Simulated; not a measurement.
# Br2Ta2, a composed functional: a self-consistent calculation at fixed positions

Program: an electronic-structure code (development build), plane waves with its own PAW datasets. The cell is a known structure type with other elements put in, at an estimated volume. It was generated, and needn't be a real material.

## Input

Lengths are in Å, energies in eV and positions fractional. Keys for the starting density, mixing and convergence are left out.

```yaml
crystal:
  lattice:
    - [4.627947, 0.0, 0.0]
    - [0.0, 4.627947, 0.0]
    - [0.0, 0.0, 3.443543]
  atoms:
    - { symbol: Br, position: [0.0, 0.5, 0.5] }
    - { symbol: Br, position: [0.5, 0.0, 0.5] }
    - { symbol: Ta, position: [0.0, 0.0, 0.0] }
    - { symbol: Ta, position: [0.5, 0.5, 0.0] }
kpoints:
  mp_grid: { grid: [3, 3, 3], shift: [0, 0, 0] }
magnetization:
  spin_polarized: false
scf:
  occupations: { method: methfessel_paxton, width: 0.1496 }
hamiltonian:
  pseudopotentials: { kind: paw }
  xc:
    exchange: pbe
    correlation: pbe
    exx: { coeff: 0.143, omega: 0.336 }
basis:
  ecutwfc: 420
```

## Result

The hybrid ran on the mesh above. Its free energy and density were then corrected to a 4×4×5 mesh, by adding the change that a PBE run showed between the two meshes.

- Free energy: -25429.1927 eV per cell, -6357.2982 eV per atom (its zero depends on the PAW datasets)
- Valence electrons: 40
- k-points at the start of the run: 6
- Spin: not polarised

Electrons near each atom are the smooth valence density's integral over a sphere (radii in Å: Br 1.40, Ta 1.40). The spheres may overlap, only waves up to 11 Å⁻¹ are summed, and the values aren't ionic charges.

| Atom | Electrons |
|---|---|
| Br 1 | 6.29 |
| Br 2 | 6.29 |
| Ta 3 | 11.07 |
| Ta 4 | 11.07 |

Long-wave Fourier components of the smooth valence density, as its integral over the cell times exp(-iG·r), in electrons:

| h k l | d, Å | Re | Im |
|---|---|---|---|
| 0 0 1 | 3.443 | 8.32 | 0.00 |
| 1 1 0 | 3.272 | 8.00 | 0.00 |
| 1 -1 0 | 3.272 | 8.00 | 0.00 |
| 1 1 1 | 2.372 | 12.5 | 0.00 |
| 1 1 -1 | 2.372 | 12.5 | 0.00 |
| 1 -1 1 | 2.372 | 12.5 | 0.00 |
| 1 -1 -1 | 2.372 | 12.5 | 0.00 |
| 0 2 0 | 2.314 | 11.8 | 0.00 |
| 2 0 0 | 2.314 | 11.8 | 0.00 |
| 0 2 1 | 1.921 | 5.01 | 0.00 |
| 0 2 -1 | 1.921 | 5.01 | 0.00 |
| 2 0 1 | 1.921 | 5.01 | 0.00 |
| 2 0 -1 | 1.921 | 5.01 | 0.00 |
| 0 0 2 | 1.722 | 5.47 | 0.00 |

This state isn't known to be the ground state.
